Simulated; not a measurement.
# Ge2Bi2Ti2, a composed functional: a self-consistent calculation at fixed positions

Program: an electronic-structure code (development build), plane waves with its own PAW datasets. The cell is a known structure type with other elements put in, at an estimated volume. It was generated, and needn't be a real material.

## Input

Lengths are in Å, energies in eV and positions fractional. Keys for the starting density, mixing and convergence are left out.

```yaml
crystal:
  lattice:
    - [0.0, 4.176046, 0.0]
    - [4.176046, 0.0, 0.0]
    - [2.088023, 2.088023, -7.906852]
  atoms:
    - { symbol: Ge, position: [0.122, 0.122, 0.756] }
    - { symbol: Ge, position: [0.878, 0.878, 0.244] }
    - { symbol: Bi, position: [0.327, 0.327, 0.346] }
    - { symbol: Bi, position: [0.673, 0.673, 0.654] }
    - { symbol: Ti, position: [0.5, 0.0, 0.0] }
    - { symbol: Ti, position: [0.0, 0.5, 0.0] }
kpoints:
  mp_grid: { grid: [5, 5, 3], shift: [0.5, 0.5, 0.5] }
magnetization:
  spin_polarized: false
scf:
  occupations: { method: gaussian, width: 0.0115 }
  lower_state_search: "off"
hamiltonian:
  pseudopotentials: { kind: paw }
  xc: { exchange: r2scan, correlation: pbe }
basis:
  ecutwfc: 500
```

## Result

- Free energy: -38431.0060 eV per cell, -6405.1677 eV per atom (its zero depends on the PAW datasets)
- Energy extrapolated to zero smearing: -38431.0059 eV per cell
- Valence electrons: 82
- k-points at the start of the run: 24
- Spin: not polarised

Electrons near each atom are the smooth valence density's integral over a sphere (radii in Å: Ge 1.40, Bi 1.40, Ti 1.40). The spheres may overlap, only waves up to 11 Å⁻¹ are summed, and the values aren't ionic charges.

| Atom | Electrons |
|---|---|
| Ge 1 | 12.96 |
| Ge 2 | 12.96 |
| Bi 3 | 12.76 |
| Bi 4 | 12.76 |
| Ti 5 | 10.65 |
| Ti 6 | 10.65 |

Long-wave Fourier components of the smooth valence density, as its integral over the cell times exp(-iG·r), in electrons:

| h k l | d, Å | Re | Im |
|---|---|---|---|
| 0 0 1 | 7.907 | 7.78 | 0.00 |
| 0 1 0 | 4.038 | 6.63 | 0.00 |
| 0 1 1 | 4.038 | 6.63 | 0.00 |
| 1 0 0 | 4.038 | 6.63 | 0.00 |
| 1 0 1 | 4.038 | 6.63 | 0.00 |
| 0 0 2 | 3.953 | -11.7 | 0.00 |
| 0 1 2 | 3.273 | 3.48 | 0.00 |
| 0 1 -1 | 3.273 | 3.48 | 0.00 |
| 1 0 2 | 3.273 | 3.48 | 0.00 |
| 1 0 -1 | 3.273 | 3.48 | 0.00 |
| 1 1 1 | 2.953 | 20.6 | 0.00 |
| 1 -1 0 | 2.953 | 20.6 | 0.00 |
| 1 1 0 | 2.766 | -20.9 | 0.00 |
| 1 1 2 | 2.766 | -20.9 | 0.00 |

This state isn't known to be the ground state.
